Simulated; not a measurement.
# Na4Cd2Cl2, PBE: a self-consistent calculation at fixed positions

Program: an electronic-structure code (development build), plane waves with its own PAW datasets. The cell is a known structure type with other elements put in, then strained and with its atoms displaced. It was generated, and needn't be a real material.

## Input

Lengths are in Å, energies in eV and positions fractional. Keys for the starting density, mixing and convergence are left out.

```yaml
crystal:
  lattice:
    - [4.956599, 0.16579, 0.029805]
    - [-2.33472, 4.245917, 0.092132]
    - [0.060392, 0.250431, 10.449119]
  atoms:
    - { symbol: Na, position: [0.351503, 0.635699, 0.422835] }
    - { symbol: Na, position: [0.659883, 0.277116, 0.924087] }
    - { symbol: Na, position: [0.331973, 0.628224, 0.076856] }
    - { symbol: Na, position: [0.729669, 0.368715, 0.557497] }
    - { symbol: Cd, position: [0.993177, 0.990842, 0.259652] }
    - { symbol: Cd, position: [0.979485, 0.039107, 0.76183] }
    - { symbol: Cl, position: [0.254869, 0.617257, 0.728942] }
    - { symbol: Cl, position: [0.639063, 0.382353, 0.252078] }
kpoints:
  mp_grid: { grid: [4, 4, 2], shift: [0.5, 0.0, 0.5] }
magnetization:
  spin_polarized: false
scf:
  occupations: { method: fermi_dirac }
  lower_state_search: "off"
hamiltonian:
  pseudopotentials: { kind: paw }
  xc: pbe
basis:
  ecutwfc: 420
```

## Result

- Free energy: -24615.9161 eV per cell, -3076.9895 eV per atom (its zero depends on the PAW datasets)
- Energy extrapolated to zero smearing: -24615.8697 eV per cell
- Valence electrons: 90
- k-points at the start of the run: 16
- Spin: not polarised

Electrons near each atom are the smooth valence density's integral over a sphere (radii in Å: Na 1.40, Cd 1.40, Cl 1.28). The spheres may overlap, only waves up to 11 Å⁻¹ are summed, and the values aren't ionic charges.

| Atom | Electrons |
|---|---|
| Na 1 | 8.21 |
| Na 2 | 8.22 |
| Na 3 | 8.20 |
| Na 4 | 8.19 |
| Cd 5 | 18.68 |
| Cd 6 | 18.71 |
| Cl 7 | 6.21 |
| Cl 8 | 6.20 |

Long-wave Fourier components of the smooth valence density, as its integral over the cell times exp(-iG·r), in electrons:

| h k l | d, Å | Re | Im |
|---|---|---|---|
| 0 0 1 | 10.439 | -1.08 | -1.09 |
| 0 0 2 | 5.220 | -25.9 | 4.59 |
| 1 0 0 | 4.421 | 16.3 | 2.93 |
| 0 1 0 | 4.318 | 8.36 | -4.84 |
| 1 -1 0 | 4.176 | 13.9 | 8.24 |
| 1 0 1 | 4.120 | -5.71 | 3.39 |
| 0 1 1 | 4.060 | 12.4 | -0.49 |
| 1 0 -1 | 4.024 | 2.34 | -5.43 |
| 0 1 -1 | 3.924 | -4.36 | -4.15 |
| 1 -1 -1 | 3.898 | 3.17 | 7.16 |
| 1 -1 1 | 3.857 | -3.76 | -5.60 |
| 0 0 3 | 3.480 | -1.04 | -0.35 |
| 1 0 2 | 3.430 | -35.2 | 1.12 |
| 0 1 2 | 3.409 | -28.5 | 7.76 |

This state isn't known to be the ground state.
